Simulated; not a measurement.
# Cu2K2O4, PBE +U: a self-consistent calculation at fixed positions

Program: an electronic-structure code (development build), plane waves with its own PAW datasets. The cell is strained, with displaced atoms. It was generated, and needn't be a real material.

## Input

Lengths are in Å, energies in eV and positions fractional. Keys for the starting density, mixing and convergence are left out.

```yaml
crystal:
  lattice:
    - [4.38539, -0.106707, 0.112564]
    - [2.335366, -5.95964, -0.077678]
    - [-0.139374, -0.124055, -5.305133]
  atoms:
    - { symbol: Cu, position: [0.001622, 0.991646, 0.754308], spin: 1.0 }
    - { symbol: Cu, position: [0.996813, 0.008544, 0.243957], spin: 1.0 }
    - { symbol: K, position: [0.30746, 0.39538, 0.751367] }
    - { symbol: K, position: [0.693961, 0.603051, 0.25251] }
    - { symbol: O, position: [0.105055, 0.796556, 0.999964] }
    - { symbol: O, position: [0.904276, 0.202256, 0.501064] }
    - { symbol: O, position: [0.894441, 0.211581, 0.99444] }
    - { symbol: O, position: [0.105987, 0.788092, 0.488176] }
kpoints:
  mp_grid: { grid: [5, 3, 4], shift: [0.5, 0.5, 0.5] }
magnetization:
  spin_polarized: true
scf:
  occupations: { method: gaussian, width: 0.0847 }
hamiltonian:
  pseudopotentials: { kind: paw }
  xc: pbe
  hubbard:
    sites: [{ species: Cu, l: d, u_eff: 3.92 }]
    projectors: all-electron-ortho-atomic
basis:
  ecutwfc: 420
```

## Result

- Free energy: -18591.3748 eV per cell, -2323.9219 eV per atom (its zero depends on the PAW datasets)
- Energy extrapolated to zero smearing: -18591.3748 eV per cell
- Valence electrons: 80
- k-points at the start of the run: 30
- Spin: collinear, with every site's spin moment under 0.01 μB

Electrons near each atom are the smooth valence density's integral over a sphere (radii in Å: Cu 1.40, K 1.40, O 0.95). The spheres may overlap, only waves up to 11 Å⁻¹ are summed, and the values aren't ionic charges.

| Atom | Electrons |
|---|---|
| Cu 1 | 20.20 |
| Cu 2 | 20.24 |
| K 3 | 7.87 |
| K 4 | 7.87 |
| O 5 | 5.71 |
| O 6 | 5.65 |
| O 7 | 5.67 |
| O 8 | 5.62 |

Long-wave Fourier components of the smooth valence density, as the integral over the cell of the density times exp(-iG·r), in electrons:

| h k l | d, Å | Re | Im |
|---|---|---|---|
| 0 1 0 | 5.896 | 29.0 | -0.06 |
| 0 0 1 | 5.295 | 1.05 | -0.18 |
| 1 1 0 | 4.172 | 45.3 | -0.08 |
| 1 0 0 | 4.038 | 44.2 | -0.08 |
| 0 1 1 | 4.037 | 7.60 | -0.23 |
| 0 1 -1 | 3.849 | -5.31 | -0.24 |
| 1 1 -1 | 3.333 | 12.6 | 0.09 |
| 1 0 -1 | 3.318 | -9.64 | 0.28 |
| 1 1 1 | 3.224 | -10.0 | -0.15 |
| 1 0 1 | 3.113 | 10.8 | -0.02 |
| 1 2 0 | 3.000 | 30.0 | 0.21 |
| 0 2 0 | 2.948 | 15.5 | -0.08 |
| 1 -1 0 | 2.854 | 29.7 | 0.18 |
| 0 0 2 | 2.648 | -19.5 | 0.77 |

This state isn't known to be the ground state.
